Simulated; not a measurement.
# PdCs2Ag6, r2SCAN: a self-consistent calculation at fixed positions

Program: an electronic-structure code (development build), plane waves with its own PAW datasets. The cell is a known structure type with other elements put in, at an estimated volume. It was generated, and needn't be a real material.

## Input

Lengths are in Å, energies in eV and positions fractional. Keys for the starting density, mixing and convergence are left out.

```yaml
crystal:
  lattice:
    - [-3.787064, 3.787064, 3.893676]
    - [3.787064, -3.787064, 3.893676]
    - [3.787064, 3.787064, -3.893676]
  atoms:
    - { symbol: Pd, position: [0.0, 0.0, 0.0] }
    - { symbol: Cs, position: [0.75, 0.25, 0.5] }
    - { symbol: Cs, position: [0.25, 0.75, 0.5] }
    - { symbol: Ag, position: [0.79379, 0.79379, 0.58758] }
    - { symbol: Ag, position: [0.79379, 0.20621, 0.0] }
    - { symbol: Ag, position: [0.20621, 0.20621, 0.41242] }
    - { symbol: Ag, position: [0.20621, 0.79379, 0.0] }
    - { symbol: Ag, position: [0.65006, 0.65006, 0.0] }
    - { symbol: Ag, position: [0.34994, 0.34994, 0.0] }
kpoints:
  mp_grid: { grid: [4, 4, 4], shift: [0.0, 0.0, 0.0] }
magnetization:
  spin_polarized: false
scf:
  occupations: { method: methfessel_paxton, width: 0.1239 }
  lower_state_search: "off"
hamiltonian:
  pseudopotentials: { kind: paw }
  xc: r2scan
basis:
  ecutwfc: 500
```

## Result

- Free energy: -63973.4716 eV per cell, -7108.1635 eV per atom (its zero depends on the PAW datasets)
- Energy extrapolated to zero smearing: -63973.4723 eV per cell
- Valence electrons: 150
- k-points at the start of the run: 13
- Spin: not polarised

Electrons near each atom are the smooth valence density's integral over a sphere (radii in Å: Pd 1.40, Cs 1.40, Ag 1.40). The spheres may overlap, only waves up to 11 Å⁻¹ are summed, and the values aren't ionic charges.

| Atom | Electrons |
|---|---|
| Pd 1 | 18.39 |
| Cs 2 | 6.73 |
| Cs 3 | 6.73 |
| Ag 4 | 18.31 |
| Ag 5 | 18.31 |
| Ag 6 | 18.31 |
| Ag 7 | 18.31 |
| Ag 8 | 18.10 |
| Ag 9 | 18.10 |

Long-wave Fourier components of the smooth valence density, as its integral over the cell times exp(-iG·r), in electrons:

| h k l | d, Å | Re | Im |
|---|---|---|---|
| 0 1 0 | 5.429 | 14.2 | 0.00 |
| 0 1 -1 | 5.429 | 14.2 | 0.00 |
| 1 0 0 | 5.429 | 14.2 | 0.00 |
| 1 0 -1 | 5.429 | 14.2 | 0.00 |
| 0 0 1 | 5.356 | 41.4 | 0.00 |
| 1 -1 0 | 5.356 | 41.4 | 0.00 |
| 1 1 -1 | 3.894 | 54.7 | 0.00 |
| 1 -1 1 | 3.787 | 1.69 | 0.00 |
| 1 -1 -1 | 3.787 | 1.69 | 0.00 |
| 0 2 -1 | 3.149 | 14.5 | 0.00 |
| 1 1 0 | 3.149 | 14.5 | 0.00 |
| 1 1 -2 | 3.149 | 14.5 | 0.00 |
| 2 0 -1 | 3.149 | 14.5 | 0.00 |
| 0 1 1 | 3.106 | -15.3 | 0.00 |

This state isn't known to be the ground state.
